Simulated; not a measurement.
# MgCaH2Br2, HSE06: a self-consistent calculation at fixed positions

Program: an electronic-structure code (development build), plane waves with its own PAW datasets. The cell is a crystal's, with a point defect. It was generated, and needn't be a real material.

## Input

Lengths are in Å, energies in eV and positions fractional. Keys for the starting density, mixing and convergence are left out.

```yaml
crystal:
  lattice:
    - [3.741171, -0.001265, -0.019553]
    - [-0.001265, 3.77942, 0.023996]
    - [-0.040095, 0.049204, 7.554039]
  atoms:
    - { symbol: Mg, position: [0.008709, 0.513934, 0.124349] }
    - { symbol: Ca, position: [0.555406, 0.977247, 0.879359] }
    - { symbol: H, position: [0.047019, 0.050405, 0.022984] }
    - { symbol: H, position: [0.501371, 0.470135, 0.970351] }
    - { symbol: Br, position: [0.965776, 0.505824, 0.649878] }
    - { symbol: Br, position: [0.455387, 0.972426, 0.290701] }
kpoints:
  mp_grid: { grid: [3, 3, 2], shift: [0, 0, 0] }
magnetization:
  spin_polarized: false
scf:
  occupations: { method: gaussian, width: 0.0129 }
hamiltonian:
  pseudopotentials: { kind: paw }
  xc: hse06
basis:
  ecutwfc: 420
```

## Result

The hybrid ran on the mesh above. Its free energy and density were then corrected to a 5×5×3 mesh, by adding the change that a PBE run showed between the two meshes.

- Free energy: -9349.0582 eV per cell, -1558.1764 eV per atom (its zero depends on the PAW datasets)
- Valence electrons: 36
- k-points at the start of the run: 10
- Spin: not polarised

Electrons near each atom are the smooth valence density's integral over a sphere (radii in Å: Mg 1.40, Ca 1.40, H 0.66, Br 1.40). The spheres may overlap, only waves up to 11 Å⁻¹ are summed, and the values aren't ionic charges.

| Atom | Electrons |
|---|---|
| Mg 1 | 8.79 |
| Ca 2 | 8.56 |
| H 3 | 0.71 |
| H 4 | 0.71 |
| Br 5 | 6.11 |
| Br 6 | 6.14 |

Long-wave Fourier components of the smooth valence density, as its integral over the cell times exp(-iG·r), in electrons:

| h k l | d, Å | Re | Im |
|---|---|---|---|
| 0 0 1 | 7.553 | 9.64 | -1.26 |
| 0 1 0 | 3.779 | -1.17 | 2.03 |
| 0 0 2 | 3.777 | -2.56 | -2.92 |
| 1 0 0 | 3.741 | 1.45 | 1.35 |
| 0 1 1 | 3.397 | 0.76 | 3.17 |
| 1 0 -1 | 3.366 | 3.17 | 4.10 |
| 0 1 -1 | 3.362 | 0.03 | -2.37 |
| 1 0 1 | 3.338 | -3.50 | -2.51 |
| 0 1 2 | 2.689 | -1.31 | 13.8 |
| 1 0 -2 | 2.672 | 2.41 | 15.3 |
| 1 -1 0 | 2.659 | -13.9 | 1.30 |
| 1 1 0 | 2.658 | -14.3 | 0.35 |
| 0 1 -2 | 2.654 | -0.75 | -15.0 |
| 1 0 2 | 2.644 | -0.47 | -14.5 |

This state isn't known to be the ground state.
